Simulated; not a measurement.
# Sr2F2Zn2P2, a composed functional: a self-consistent calculation at fixed positions

Program: an electronic-structure code (development build), plane waves with its own PAW datasets. The cell is strained, with displaced atoms. It was generated, and needn't be a real material.

## Input

Lengths are in Å, energies in eV and positions fractional. Keys for the starting density, mixing and convergence are left out.

```yaml
crystal:
  lattice:
    - [4.046745, -1.1e-05, -2.9e-05]
    - [-1.1e-05, 4.0469, 3.4e-05]
    - [-6.5e-05, 7.5e-05, 9.045371]
  atoms:
    - { symbol: Sr, position: [0.259414, 0.251518, 0.343598] }
    - { symbol: Sr, position: [0.747589, 0.754689, 0.654953] }
    - { symbol: F, position: [0.236264, 0.7587, 0.508482] }
    - { symbol: F, position: [0.761562, 0.266634, 0.495923] }
    - { symbol: Zn, position: [0.27477, 0.738626, 0.00399] }
    - { symbol: Zn, position: [0.751847, 0.26232, 0.006917] }
    - { symbol: P, position: [0.737379, 0.759421, 0.165204] }
    - { symbol: P, position: [0.253018, 0.248125, 0.827645] }
kpoints:
  mp_grid: { grid: [5, 5, 2], shift: [0.0, 0.0, 0.0] }
magnetization:
  spin_polarized: false
scf:
  occupations: { method: fermi_dirac, width: 0.0164 }
  lower_state_search: "off"
hamiltonian:
  pseudopotentials: { kind: paw }
  xc: { exchange: rpw86, correlation: pbe }
basis:
  ecutwfc: 420
```

## Result

- Free energy: -17037.9440 eV per cell, -2129.7430 eV per atom (its zero depends on the PAW datasets)
- Energy extrapolated to zero smearing: -17037.9440 eV per cell
- Valence electrons: 68
- k-points at the start of the run: 26
- Spin: not polarised

Electrons near each atom are the smooth valence density's integral over a sphere (radii in Å: Sr 1.40, F 0.96, Zn 1.40, P 1.39). The spheres may overlap, only waves up to 11 Å⁻¹ are summed, and the values aren't ionic charges.

| Atom | Electrons |
|---|---|
| Sr 1 | 8.04 |
| Sr 2 | 8.06 |
| F 3 | 6.74 |
| F 4 | 6.74 |
| Zn 5 | 11.31 |
| Zn 6 | 11.30 |
| P 7 | 4.62 |
| P 8 | 4.53 |

Long-wave Fourier components of the smooth valence density, as its integral over the cell times exp(-iG·r), in electrons:

| h k l | d, Å | Re | Im |
|---|---|---|---|
| 0 0 1 | 9.045 | 3.61 | -0.51 |
| 0 0 2 | 4.523 | 24.1 | -1.91 |
| 0 1 0 | 4.047 | -1.41 | 0.03 |
| 1 0 0 | 4.047 | -1.16 | 0.14 |
| 0 1 1 | 3.694 | -6.50 | 0.20 |
| 0 1 -1 | 3.694 | 4.41 | -0.12 |
| 1 0 -1 | 3.694 | 1.95 | -0.27 |
| 1 0 1 | 3.694 | -6.35 | 0.54 |
| 0 1 2 | 3.016 | 10.8 | 0.01 |
| 0 1 -2 | 3.016 | -14.0 | 0.45 |
| 1 0 -2 | 3.016 | -11.4 | 0.38 |
| 1 0 2 | 3.016 | 11.2 | 0.26 |
| 0 0 3 | 3.015 | 11.2 | -1.40 |
| 1 -1 0 | 2.861 | -14.9 | 0.55 |

This state isn't known to be the ground state.
